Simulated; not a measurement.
# ZnO6Sn, r2SCAN: a self-consistent calculation at fixed positions

Program: an electronic-structure code (development build), plane waves with its own PAW datasets. The cell is a known structure type with other elements put in, at an estimated volume. It was generated, and needn't be a real material.

## Input

Lengths are in Å, energies in eV and positions fractional. Keys for the starting density, mixing and convergence are left out.

```yaml
crystal:
  lattice:
    - [4.952201, 0.0, 0.0]
    - [-2.476101, 4.288734, 0.0]
    - [-2.476101, 1.429578, 4.367669]
  atoms:
    - { symbol: Zn, position: [0.5, 0.5, 0.5] }
    - { symbol: O, position: [0.421, 0.981, 0.249] }
    - { symbol: O, position: [0.019, 0.191, 0.249] }
    - { symbol: O, position: [0.809, 0.579, 0.249] }
    - { symbol: O, position: [0.579, 0.019, 0.751] }
    - { symbol: O, position: [0.981, 0.809, 0.751] }
    - { symbol: O, position: [0.191, 0.421, 0.751] }
    - { symbol: Sn, position: [0.0, 0.0, 0.0] }
kpoints:
  mp_grid: { grid: [5, 5, 4], shift: [0.5, 0.5, 0.0] }
magnetization:
  spin_polarized: false
scf:
  occupations: { method: gaussian, width: 0.0234 }
  lower_state_search: "off"
hamiltonian:
  pseudopotentials: { kind: paw }
  xc: r2scan
basis:
  ecutwfc: 500
```

## Result

- Free energy: -12755.8559 eV per cell, -1594.4820 eV per atom (its zero depends on the PAW datasets)
- Energy extrapolated to zero smearing: -12755.8538 eV per cell
- Valence electrons: 62
- k-points at the start of the run: 51
- Spin: not polarised

Electrons near each atom are the smooth valence density's integral over a sphere (radii in Å: Zn 1.40, O 0.95, Sn 1.40). The spheres may overlap, only waves up to 11 Å⁻¹ are summed, and the values aren't ionic charges.

| Atom | Electrons |
|---|---|
| Zn 1 | 10.92 |
| O 2 | 5.48 |
| O 3 | 5.48 |
| O 4 | 5.48 |
| O 5 | 5.48 |
| O 6 | 5.48 |
| O 7 | 5.48 |
| Sn 8 | 14.10 |

Long-wave Fourier components of the smooth valence density, as its integral over the cell times exp(-iG·r), in electrons:

| h k l | d, Å | Re | Im |
|---|---|---|---|
| 0 0 1 | 4.368 | 0.72 | 0.00 |
| 1 -1 -1 | 4.076 | 5.23 | 0.00 |
| 0 1 0 | 4.076 | 5.23 | 0.00 |
| 1 0 0 | 4.076 | 5.23 | 0.00 |
| 1 0 -1 | 3.588 | 14.9 | 0.00 |
| 1 -1 0 | 3.588 | 14.9 | 0.00 |
| 0 1 1 | 3.588 | 14.9 | 0.00 |
| 0 1 -1 | 2.603 | 17.6 | 0.00 |
| 1 0 1 | 2.603 | 17.6 | 0.00 |
| 1 -1 -2 | 2.603 | 17.6 | 0.00 |
| 1 -2 -1 | 2.476 | 4.33 | 0.00 |
| 2 -1 -1 | 2.476 | 4.33 | 0.00 |
| 1 1 0 | 2.476 | 4.33 | 0.00 |
| 0 1 2 | 2.236 | -4.26 | 0.00 |

This state isn't known to be the ground state.
